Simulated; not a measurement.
# Ge2ErRh2, a composed functional: a self-consistent calculation at fixed positions

Program: an electronic-structure code (development build), plane waves with its own PAW datasets. The cell is a slab in vacuum. It was generated, and needn't be a real material.

## Input

Lengths are in Å, energies in eV and positions fractional. Keys for the starting density, mixing and convergence are left out.

```yaml
crystal:
  lattice:
    - [3.976211, 0.0, 0.0]
    - [-0.011455, -3.900129, 0.0]
    - [0.0, 0.0, 18.608747]
  atoms:
    - { symbol: Ge, position: [0.536582, 0.602343, 0.120528] }
    - { symbol: Ge, position: [0.076073, 0.113676, 0.262442] }
    - { symbol: Er, position: [0.08069, 0.099379, 0.03539] }
    - { symbol: Rh, position: [0.592834, 0.14946, 0.184277] }
    - { symbol: Rh, position: [0.071733, 0.607101, 0.194287] }
kpoints:
  mp_grid: { grid: [5, 5, 1], shift: [0.0, 0.0, 0.0] }
magnetization:
  spin_polarized: false
scf:
  occupations: { method: fermi_dirac }
  lower_state_search: standard
hamiltonian:
  pseudopotentials: { kind: paw }
  xc: { exchange: r2scan, correlation: pbe }
basis:
  ecutwfc: 500
```

## Result

- Free energy: -33529.2124 eV per cell, -6705.8425 eV per atom (its zero depends on the PAW datasets)
- Energy extrapolated to zero smearing: -33528.9865 eV per cell
- Valence electrons: 84
- k-points at the start of the run: 13
- Spin: not polarised

Electrons near each atom are the smooth valence density's integral over a sphere (radii in Å: Ge 1.40, Er 1.40, Rh 1.40). The spheres may overlap, only waves up to 11 Å⁻¹ are summed, and the values aren't ionic charges.

| Atom | Electrons |
|---|---|
| Ge 1 | 13.73 |
| Ge 2 | 13.25 |
| Er 3 | 19.87 |
| Rh 4 | 16.74 |
| Rh 5 | 16.65 |

Long-wave Fourier components of the smooth valence density, as its integral over the cell times exp(-iG·r), in electrons:

| h k l | d, Å | Re | Im |
|---|---|---|---|
| 0 0 1 | 18.609 | 42.6 | -59.2 |
| 0 0 2 | 9.304 | -17.0 | -42.5 |
| 0 0 3 | 6.203 | -17.5 | 2.90 |
| 0 0 4 | 4.652 | 11.9 | 8.52 |
| 1 0 0 | 3.976 | 14.4 | -9.19 |
| 0 1 0 | 3.900 | 10.4 | -12.6 |
| 1 0 1 | 3.888 | 1.33 | -11.3 |
| 1 0 -1 | 3.888 | 9.09 | 1.85 |
| 0 1 1 | 3.817 | -1.08 | -8.12 |
| 0 1 -1 | 3.817 | 12.3 | -2.78 |
| 0 0 5 | 3.722 | 17.7 | -10.1 |
| 1 0 2 | 3.656 | 2.53 | 3.56 |
| 1 0 -2 | 3.656 | -0.06 | -8.74 |
| 0 1 2 | 3.597 | 6.74 | 4.54 |

This state isn't known to be the ground state.
